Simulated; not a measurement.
# GeCu2Se4Cd, PBE: a self-consistent calculation at fixed positions

Program: an electronic-structure code (development build), plane waves with its own PAW datasets. The cell is disordered. It was generated, and needn't be a real material.

## Input

Lengths are in Å, energies in eV and positions fractional. Keys for the starting density, mixing and convergence are left out.

```yaml
crystal:
  lattice:
    - [6.583602, -0.438102, 0.253878]
    - [-0.520361, 5.462035, -0.232794]
    - [-0.002842, 0.579156, 5.532191]
  atoms:
    - { symbol: Ge, position: [0.988392, 0.93759, 0.404409] }
    - { symbol: Cu, position: [0.252085, 0.29795, 0.094914] }
    - { symbol: Cu, position: [0.560538, 0.012409, 0.429075] }
    - { symbol: Se, position: [0.022987, 0.629275, 0.81738] }
    - { symbol: Se, position: [0.409872, 0.824853, 0.977954] }
    - { symbol: Se, position: [0.679932, 0.275879, 0.95403] }
    - { symbol: Se, position: [0.900002, 0.425484, 0.370775] }
    - { symbol: Cd, position: [0.402946, 0.473216, 0.582253] }
kpoints:
  mp_grid: { grid: [3, 4, 3], shift: [0.5, 0.5, 0.0] }
magnetization:
  spin_polarized: false
scf:
  occupations: { method: fermi_dirac }
  lower_state_search: "off"
hamiltonian:
  pseudopotentials: { kind: paw }
  xc: pbe
basis:
  ecutwfc: 420
```

## Result

- Free energy: -47672.9498 eV per cell, -5959.1187 eV per atom (its zero depends on the PAW datasets)
- Energy extrapolated to zero smearing: -47672.8846 eV per cell
- Valence electrons: 136
- k-points at the start of the run: 18
- Spin: not polarised

Electrons near each atom are the smooth valence density's integral over a sphere (radii in Å: Ge 1.40, Cu 1.40, Se 1.40, Cd 1.40). The spheres may overlap, only waves up to 11 Å⁻¹ are summed, and the values aren't ionic charges.

| Atom | Electrons |
|---|---|
| Ge 1 | 12.44 |
| Cu 2 | 18.01 |
| Cu 3 | 18.00 |
| Se 4 | 14.77 |
| Se 5 | 14.73 |
| Se 6 | 14.71 |
| Se 7 | 14.75 |
| Cd 8 | 18.55 |

Long-wave Fourier components of the smooth valence density, as its integral over the cell times exp(-iG·r), in electrons:

| h k l | d, Å | Re | Im |
|---|---|---|---|
| 1 0 0 | 6.510 | -11.3 | -8.79 |
| 0 0 1 | 5.547 | -3.06 | -6.96 |
| 0 1 0 | 5.407 | -11.8 | -13.6 |
| 1 -1 0 | 4.543 | -19.8 | 2.06 |
| 1 0 1 | 4.311 | 0.96 | -18.6 |
| 1 0 -1 | 4.138 | -5.37 | -8.23 |
| 0 1 1 | 4.009 | -21.5 | -23.0 |
| 1 1 0 | 3.859 | -8.49 | 17.8 |
| 0 1 -1 | 3.748 | 10.1 | 10.9 |
| 1 -1 -1 | 3.563 | -15.3 | -0.34 |
| 1 -1 1 | 3.468 | -3.33 | -10.6 |
| 1 1 1 | 3.282 | -15.4 | 2.93 |
| 2 0 0 | 3.255 | 22.6 | 13.8 |
| 1 1 -1 | 3.065 | 8.40 | -26.0 |

This state isn't known to be the ground state.
